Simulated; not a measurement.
# S4CdBe2, a composed functional: a self-consistent calculation at fixed positions

Program: an electronic-structure code (development build), plane waves with its own PAW datasets. The cell is a known structure type with other elements put in, then strained and with its atoms displaced. It was generated, and needn't be a real material.

## Input

Lengths are in Å, energies in eV and positions fractional. Keys for the starting density, mixing and convergence are left out.

```yaml
crystal:
  lattice:
    - [0.051492, 5.29317, 0.046706]
    - [5.51584, 0.051492, -0.047886]
    - [2.828075, 2.629016, -4.991772]
  atoms:
    - { symbol: S, position: [0.348036, 0.37742, 0.732688] }
    - { symbol: S, position: [0.627221, 0.136125, 0.274249] }
    - { symbol: S, position: [0.886846, 0.866998, 0.742932] }
    - { symbol: S, position: [0.068896, 0.62599, 0.285172] }
    - { symbol: Cd, position: [0.479791, 0.488807, 0.016068] }
    - { symbol: Be, position: [0.722506, 0.21111, 0.525045] }
    - { symbol: Be, position: [0.981228, 0.006391, 0.002128] }
kpoints:
  mp_grid: { grid: [4, 4, 4], shift: [0.5, 0.0, 0.5] }
magnetization:
  spin_polarized: false
scf:
  occupations: { method: fermi_dirac }
  lower_state_search: "off"
hamiltonian:
  pseudopotentials: { kind: paw }
  xc: { exchange: { pbe: 0.89, b88: 0.11 }, correlation: lyp }
basis:
  ecutwfc: 420
```

## Result

- Free energy: -12055.2354 eV per cell, -1722.1765 eV per atom (its zero depends on the PAW datasets)
- Energy extrapolated to zero smearing: -12055.1408 eV per cell
- Valence electrons: 48
- k-points at the start of the run: 32
- Spin: not polarised

Electrons near each atom are the smooth valence density's integral over a sphere (radii in Å: S 1.32, Cd 1.40, Be 1.31). The spheres may overlap, only waves up to 11 Å⁻¹ are summed, and the values aren't ionic charges.

| Atom | Electrons |
|---|---|
| S 1 | 5.23 |
| S 2 | 5.40 |
| S 3 | 5.28 |
| S 4 | 5.20 |
| Cd 5 | 19.01 |
| Be 6 | 1.97 |
| Be 7 | 1.72 |

Long-wave Fourier components of the smooth valence density, as its integral over the cell times exp(-iG·r), in electrons:

| h k l | d, Å | Re | Im |
|---|---|---|---|
| 0 0 1 | 4.990 | 14.5 | -1.41 |
| 0 1 1 | 4.864 | -15.8 | 1.57 |
| 0 1 0 | 4.791 | -15.7 | -2.29 |
| 1 0 0 | 4.710 | -13.9 | -0.33 |
| 1 0 1 | 4.641 | -13.7 | -1.27 |
| 1 1 1 | 3.856 | 15.2 | -0.14 |
| 1 -1 0 | 3.782 | 15.3 | -0.20 |
| 1 1 0 | 3.052 | 13.3 | 13.5 |
| 1 -1 -1 | 3.051 | 16.3 | -8.05 |
| 1 1 2 | 3.050 | 14.5 | -10.4 |
| 1 -1 1 | 2.978 | 13.7 | 9.59 |
| 0 1 2 | 2.871 | -12.8 | 1.32 |
| 1 0 -1 | 2.839 | -13.3 | -3.18 |
| 0 1 -1 | 2.826 | -12.0 | -1.82 |

This state isn't known to be the ground state.
